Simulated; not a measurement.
# Lu4Ga8Ni4, LDA: a self-consistent calculation at fixed positions

Program: an electronic-structure code (development build), plane waves with its own PAW datasets. The cell is a known structure type with other elements put in, then strained and with its atoms displaced. It was generated, and needn't be a real material.

## Input

Lengths are in Å, energies in eV and positions fractional. Keys for the starting density, mixing and convergence are left out.

```yaml
crystal:
  lattice:
    - [-0.01016, 8.272249, 0.003614]
    - [4.021003, -0.004939, 0.004382]
    - [1.996994, 4.130276, -7.718822]
  atoms:
    - { symbol: Lu, position: [0.821849, 0.31788, 0.37668] }
    - { symbol: Lu, position: [0.224064, 0.705838, 0.591226] }
    - { symbol: Lu, position: [0.749153, 0.510761, 0.002416] }
    - { symbol: Lu, position: [0.224557, 0.523896, 0.014388] }
    - { symbol: Ga, position: [0.905758, 0.852911, 0.157066] }
    - { symbol: Ga, position: [0.060774, 0.096866, 0.83937] }
    - { symbol: Ga, position: [0.457442, 0.279146, 0.402708] }
    - { symbol: Ga, position: [0.127925, 0.324481, 0.380133] }
    - { symbol: Ga, position: [0.549524, 0.695587, 0.591151] }
    - { symbol: Ga, position: [0.840137, 0.718563, 0.592493] }
    - { symbol: Ga, position: [0.569658, 0.080199, 0.855186] }
    - { symbol: Ga, position: [0.413682, 0.915553, 0.141422] }
    - { symbol: Ni, position: [0.38957, 0.09529, 0.703555] }
    - { symbol: Ni, position: [0.89475, 0.163867, 0.705533] }
    - { symbol: Ni, position: [0.618963, 0.834475, 0.307306] }
    - { symbol: Ni, position: [0.116351, 0.843267, 0.278069] }
kpoints:
  mp_grid: { grid: [3, 5, 3], shift: [0.0, 0.5, 0.5] }
magnetization:
  spin_polarized: false
scf:
  occupations: { method: fermi_dirac }
  lower_state_search: "off"
hamiltonian:
  pseudopotentials: { kind: paw }
  xc: lda
basis:
  ecutwfc: 420
```

## Result

- Free energy: -110728.1873 eV per cell, -6920.5117 eV per atom (its zero depends on the PAW datasets)
- Energy extrapolated to zero smearing: -110728.0347 eV per cell
- Valence electrons: 276
- k-points at the start of the run: 23
- Spin: not polarised

Electrons near each atom are the smooth valence density's integral over a sphere (radii in Å: Lu 1.40, Ga 1.40, Ni 1.38). The spheres may overlap, only waves up to 11 Å⁻¹ are summed, and the values aren't ionic charges.

| Atom | Electrons |
|---|---|
| Lu 1 | 23.27 |
| Lu 2 | 23.12 |
| Lu 3 | 22.87 |
| Lu 4 | 22.91 |
| Ga 5 | 12.78 |
| Ga 6 | 12.49 |
| Ga 7 | 12.44 |
| Ga 8 | 12.65 |
| Ga 9 | 12.61 |
| Ga 10 | 12.40 |
| Ga 11 | 12.34 |
| Ga 12 | 12.43 |
| Ni 13 | 18.02 |
| Ni 14 | 17.99 |
| Ni 15 | 18.23 |
| Ni 16 | 18.32 |

Long-wave Fourier components of the smooth valence density, as its integral over the cell times exp(-iG·r), in electrons:

| h k l | d, Å | Re | Im |
|---|---|---|---|
| 0 0 1 | 7.723 | -19.4 | -7.91 |
| 1 0 0 | 7.295 | 9.66 | 1.19 |
| 1 0 1 | 7.290 | 11.8 | -6.29 |
| 1 0 -1 | 4.373 | -7.89 | 6.79 |
| 1 0 2 | 4.369 | -29.4 | 1.48 |
| 2 0 1 | 4.136 | -36.3 | -3.96 |
| 0 1 0 | 3.893 | 4.66 | 12.5 |
| 0 1 1 | 3.889 | 10.1 | 12.8 |
| 0 0 2 | 3.861 | -4.67 | -2.70 |
| 2 0 0 | 3.647 | -23.6 | 4.06 |
| 2 0 2 | 3.645 | -6.59 | 9.39 |
| 1 -1 0 | 3.620 | -26.9 | 1.74 |
| 1 1 1 | 3.613 | -7.38 | 10.8 |
| 1 -1 1 | 3.280 | 2.22 | -6.96 |

This state isn't known to be the ground state.
